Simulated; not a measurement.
# TlS2Cr, a composed functional: a self-consistent calculation at fixed positions

Program: an electronic-structure code (development build), plane waves with its own PAW datasets. The cell is strained, with displaced atoms. It was generated, and needn't be a real material.

## Input

Lengths are in Å, energies in eV and positions fractional. Keys for the starting density, mixing and convergence are left out.

```yaml
crystal:
  lattice:
    - [3.485988, -0.019417, -0.003265]
    - [-1.75981, 3.162339, 0.006444]
    - [-1.755341, 1.072057, 7.273177]
  atoms:
    - { symbol: Tl, position: [0.178536, 0.843191, 0.495029], spin: 0.0 }
    - { symbol: S, position: [0.388062, 0.628545, 0.170383], spin: 0.0 }
    - { symbol: Cr, position: [0.001899, 0.000865, 0.995451], spin: 3.0 }
    - { symbol: S, position: [0.614383, 0.390059, 0.835325], spin: 0.0 }
kpoints:
  mp_grid: { grid: [4, 4, 2], shift: [0, 0, 0] }
magnetization:
  spin_polarized: true
scf:
  occupations: { method: fermi_dirac }
hamiltonian:
  pseudopotentials: { kind: paw }
  xc:
    exchange: pbe
    correlation: pbe
    exx: { coeff: 0.106, omega: 0.32 }
basis:
  ecutwfc: 420
```

## Result

The hybrid ran on the mesh above. Its free energy and density were then corrected to a 6×6×3 mesh, by adding the change that a PBE run showed between the two meshes.

- Free energy: -16629.9192 eV per cell, -4157.4798 eV per atom (its zero depends on the PAW datasets)
- Valence electrons: 39
- k-points at the start of the run: 20
- Spin: collinear
- Total spin moment of the cell: about 3.0 μB

Electrons near each atom are the smooth valence density's integral over a sphere (radii in Å: Tl 1.40, S 1.32, Cr 1.40). The spheres may overlap, only waves up to 11 Å⁻¹ are summed, and the values aren't ionic charges. The spin moments are the program's own, from other spheres that don't overlap.

| Atom | Electrons | Spin moment, μB |
|---|---|---|
| Tl 1 | 11.18 | 0.00 |
| S 2 | 5.43 | -0.07 |
| Cr 3 | 13.50 | 2.71 |
| S 4 | 5.47 | -0.06 |

Long-wave Fourier components of the smooth valence density, as its integral over the cell times exp(-iG·r), in electrons:

| h k l | d, Å | Re | Im |
|---|---|---|---|
| 0 0 1 | 7.270 | 6.68 | -0.08 |
| 0 0 2 | 3.635 | 15.0 | 1.22 |
| 0 1 0 | 3.119 | 9.40 | 6.20 |
| 1 -1 -1 | 3.036 | 8.77 | 5.28 |
| 0 1 1 | 3.031 | 6.98 | -5.85 |
| 1 0 0 | 3.008 | 8.30 | -6.34 |
| 1 -1 0 | 2.948 | 6.35 | -5.89 |
| 1 0 -1 | 2.925 | 7.43 | 5.82 |
| 0 1 -1 | 2.725 | 0.94 | -5.20 |
| 1 -1 -2 | 2.675 | 1.36 | -5.93 |
| 1 0 1 | 2.653 | 1.90 | 5.59 |
| 0 1 2 | 2.559 | 14.8 | 5.07 |
| 1 -1 1 | 2.504 | 14.1 | 5.16 |
| 1 0 -2 | 2.492 | 13.5 | -5.60 |

This state isn't known to be the ground state.
